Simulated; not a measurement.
# Na2MgC2O6, a composed functional: a self-consistent calculation at fixed positions

Program: an electronic-structure code (development build), plane waves with its own PAW datasets. The cell matches entry 9000298 of the Crystallography Open Database, at 1.021 times its volume per atom.

## Input

Lengths are in Å, energies in eV and positions fractional. Keys for the starting density, mixing and convergence are left out.

```yaml
crystal:
  lattice:
    - [4.975752, 0.0, 0.0]
    - [-2.487876, 4.30913, 0.0]
    - [-2.487876, 1.436373, 5.506019]
  atoms:
    - { symbol: Na, position: [0.196, 0.804, 0.588] }
    - { symbol: Na, position: [0.804, 0.196, 0.412] }
    - { symbol: Mg, position: [0.0, 0.0, 0.0] }
    - { symbol: C, position: [0.41, 0.59, 0.23] }
    - { symbol: C, position: [0.59, 0.41, 0.77] }
    - { symbol: O, position: [0.703, 0.682, 0.23] }
    - { symbol: O, position: [0.318, 0.791, 0.23] }
    - { symbol: O, position: [0.209, 0.297, 0.23] }
    - { symbol: O, position: [0.297, 0.318, 0.77] }
    - { symbol: O, position: [0.682, 0.209, 0.77] }
    - { symbol: O, position: [0.791, 0.703, 0.77] }
kpoints:
  mp_grid: { grid: [4, 4, 3], shift: [0.5, 0.5, 0.0] }
magnetization:
  spin_polarized: false
scf:
  occupations: { method: fermi_dirac }
  lower_state_search: "off"
hamiltonian:
  pseudopotentials: { kind: paw }
  xc: { exchange: rpbe, correlation: pbe }
basis:
  ecutwfc: 420
```

## Result

- Free energy: -8830.1413 eV per cell, -802.7401 eV per atom (its zero depends on the PAW datasets)
- Energy extrapolated to zero smearing: -8830.1413 eV per cell
- Valence electrons: 72
- k-points at the start of the run: 24
- Spin: not polarised

Electrons near each atom are the smooth valence density's integral over a sphere (radii in Å: Na 1.40, Mg 1.40, C 1.06, O 0.95). The spheres may overlap, only waves up to 11 Å⁻¹ are summed, and the values aren't ionic charges.

| Atom | Electrons |
|---|---|
| Na 1 | 8.30 |
| Na 2 | 8.30 |
| Mg 3 | 9.58 |
| C 4 | 5.91 |
| C 5 | 5.91 |
| O 6 | 6.00 |
| O 7 | 6.00 |
| O 8 | 6.00 |
| O 9 | 6.00 |
| O 10 | 6.00 |
| O 11 | 6.00 |

Long-wave Fourier components of the smooth valence density, as its integral over the cell times exp(-iG·r), in electrons:

| h k l | d, Å | Re | Im |
|---|---|---|---|
| 0 0 1 | 5.506 | 0.13 | 0.00 |
| 0 1 0 | 4.170 | 3.76 | 0.00 |
| 1 0 0 | 4.170 | 3.76 | 0.00 |
| 1 -1 -1 | 4.170 | 3.75 | 0.00 |
| 0 1 1 | 3.820 | 7.30 | 0.00 |
| 1 0 -1 | 3.820 | 7.30 | 0.00 |
| 1 -1 0 | 3.820 | 7.30 | 0.00 |
| 0 1 -1 | 2.982 | -1.32 | 0.00 |
| 1 0 1 | 2.982 | -1.32 | 0.00 |
| 1 -1 -2 | 2.982 | -1.32 | 0.00 |
| 0 0 2 | 2.753 | -15.8 | 0.00 |
| 0 1 2 | 2.622 | 27.8 | 0.00 |
| 1 0 -2 | 2.622 | 27.8 | 0.00 |
| 1 -1 1 | 2.622 | 27.8 | 0.00 |

This state isn't known to be the ground state.
